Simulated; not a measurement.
# ScSnRh2, r2SCAN: a self-consistent calculation at fixed positions

Program: an electronic-structure code (development build), plane waves with its own PAW datasets. The cell is a known structure type with other elements put in, then strained and with its atoms displaced. It was generated, and needn't be a real material.

## Input

Lengths are in Å, energies in eV and positions fractional. Keys for the starting density, mixing and convergence are left out.

```yaml
crystal:
  lattice:
    - [0.022527, 3.143288, 3.325743]
    - [3.261108, -0.039082, 3.387352]
    - [3.245505, 3.189294, -0.023479]
  atoms:
    - { symbol: Sc, position: [0.542225, 0.484894, 0.523531] }
    - { symbol: Sn, position: [0.005858, 0.917528, 0.076792] }
    - { symbol: Rh, position: [0.24331, 0.28283, 0.245773] }
    - { symbol: Rh, position: [0.727926, 0.852827, 0.672211] }
kpoints:
  mp_grid: { grid: [5, 5, 5], shift: [0.5, 0.5, 0.5] }
magnetization:
  spin_polarized: false
scf:
  occupations: { method: cold, width: 0.0119 }
  lower_state_search: "off"
hamiltonian:
  pseudopotentials: { kind: paw }
  xc: r2scan
basis:
  ecutwfc: 500
```

## Result

- Free energy: -21011.6617 eV per cell, -5252.9154 eV per atom (its zero depends on the PAW datasets)
- Energy extrapolated to zero smearing: -21011.6617 eV per cell
- Valence electrons: 59
- k-points at the start of the run: 63
- Spin: not polarised

Electrons near each atom are the smooth valence density's integral over a sphere (radii in Å: Sc 1.40, Sn 1.40, Rh 1.40). The spheres may overlap, only waves up to 11 Å⁻¹ are summed, and the values aren't ionic charges.

| Atom | Electrons |
|---|---|
| Sc 1 | 9.76 |
| Sn 2 | 12.65 |
| Rh 3 | 16.41 |
| Rh 4 | 16.53 |

Long-wave Fourier components of the smooth valence density, as its integral over the cell times exp(-iG·r), in electrons:

| h k l | d, Å | Re | Im |
|---|---|---|---|
| 0 1 0 | 3.811 | 6.00 | 1.77 |
| 0 0 1 | 3.788 | -4.50 | -4.87 |
| 1 1 1 | 3.752 | 4.09 | 2.20 |
| 1 0 0 | 3.718 | 1.24 | 1.49 |
| 1 1 0 | 3.367 | -7.15 | 10.7 |
| 0 1 1 | 3.242 | -7.21 | 3.82 |
| 1 0 1 | 3.185 | -6.89 | -14.5 |
| 1 2 1 | 2.349 | 24.7 | -5.89 |
| 0 1 -1 | 2.345 | 19.8 | -2.99 |
| 1 0 -1 | 2.322 | 26.4 | -0.60 |
| 2 1 1 | 2.284 | 26.2 | -2.70 |
| 1 1 2 | 2.275 | 24.8 | -2.23 |
| 1 -1 0 | 2.269 | 23.0 | 2.73 |
| 1 2 0 | 2.034 | -4.99 | 8.46 |

This state isn't known to be the ground state.
